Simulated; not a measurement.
# Sb2Sc2Na2, PBE: a self-consistent calculation at fixed positions

Program: an electronic-structure code (development build), plane waves with its own PAW datasets. The cell is a known structure type with other elements put in, at an estimated volume. It was generated, and needn't be a real material.

## Input

Lengths are in Å, energies in eV and positions fractional. Keys for the starting density, mixing and convergence are left out.

```yaml
crystal:
  lattice:
    - [4.461915, 0.0, 0.0]
    - [-2.230958, 3.864133, 0.0]
    - [0.0, 0.0, 10.035002]
  atoms:
    - { symbol: Sb, position: [0.3333, 0.6667, 0.25] }
    - { symbol: Sb, position: [0.6666, 0.3333, 0.75] }
    - { symbol: Sc, position: [0.3333, 0.6667, 0.75] }
    - { symbol: Sc, position: [0.6666, 0.3333, 0.25] }
    - { symbol: Na, position: [0.0, 0.0, 0.0] }
    - { symbol: Na, position: [0.0, 0.0, 0.5] }
kpoints:
  mp_grid: { grid: [5, 5, 2], shift: [0.0, 0.0, 0.0] }
magnetization:
  spin_polarized: false
scf:
  occupations: { method: fermi_dirac }
  lower_state_search: "off"
hamiltonian:
  pseudopotentials: { kind: paw }
  xc: pbe
basis:
  ecutwfc: 420
```

## Result

- Free energy: -20213.4159 eV per cell, -3368.9026 eV per atom (its zero depends on the PAW datasets)
- Energy extrapolated to zero smearing: -20213.3173 eV per cell
- Valence electrons: 70
- k-points at the start of the run: 18
- Spin: not polarised

Electrons near each atom are the smooth valence density's integral over a sphere (radii in Å: Sb 1.40, Sc 1.40, Na 1.40). The spheres may overlap, only waves up to 11 Å⁻¹ are summed, and the values aren't ionic charges.

| Atom | Electrons |
|---|---|
| Sb 1 | 13.46 |
| Sb 2 | 13.46 |
| Sc 3 | 9.78 |
| Sc 4 | 9.78 |
| Na 5 | 8.22 |
| Na 6 | 8.22 |

Long-wave Fourier components of the smooth valence density, as its integral over the cell times exp(-iG·r), in electrons:

| h k l | d, Å | Re | Im |
|---|---|---|---|
| 0 0 2 | 5.018 | -26.2 | 0.00 |
| 0 1 0 | 3.864 | -3.74 | 0.00 |
| 1 0 0 | 3.864 | -3.75 | -0.01 |
| 1 -1 0 | 3.864 | -3.75 | -0.01 |
| 0 1 1 | 3.606 | 5.31 | 0.00 |
| 0 1 -1 | 3.606 | -5.31 | 0.00 |
| 1 0 1 | 3.606 | -5.31 | 0.00 |
| 1 0 -1 | 3.606 | 5.31 | 0.00 |
| 1 -1 1 | 3.606 | 5.31 | 0.00 |
| 1 -1 -1 | 3.606 | -5.31 | 0.00 |
| 0 1 2 | 3.062 | 28.9 | 0.00 |
| 0 1 -2 | 3.062 | 28.9 | 0.00 |
| 1 0 2 | 3.062 | 28.9 | 0.00 |
| 1 0 -2 | 3.062 | 28.9 | 0.00 |

This state isn't known to be the ground state.
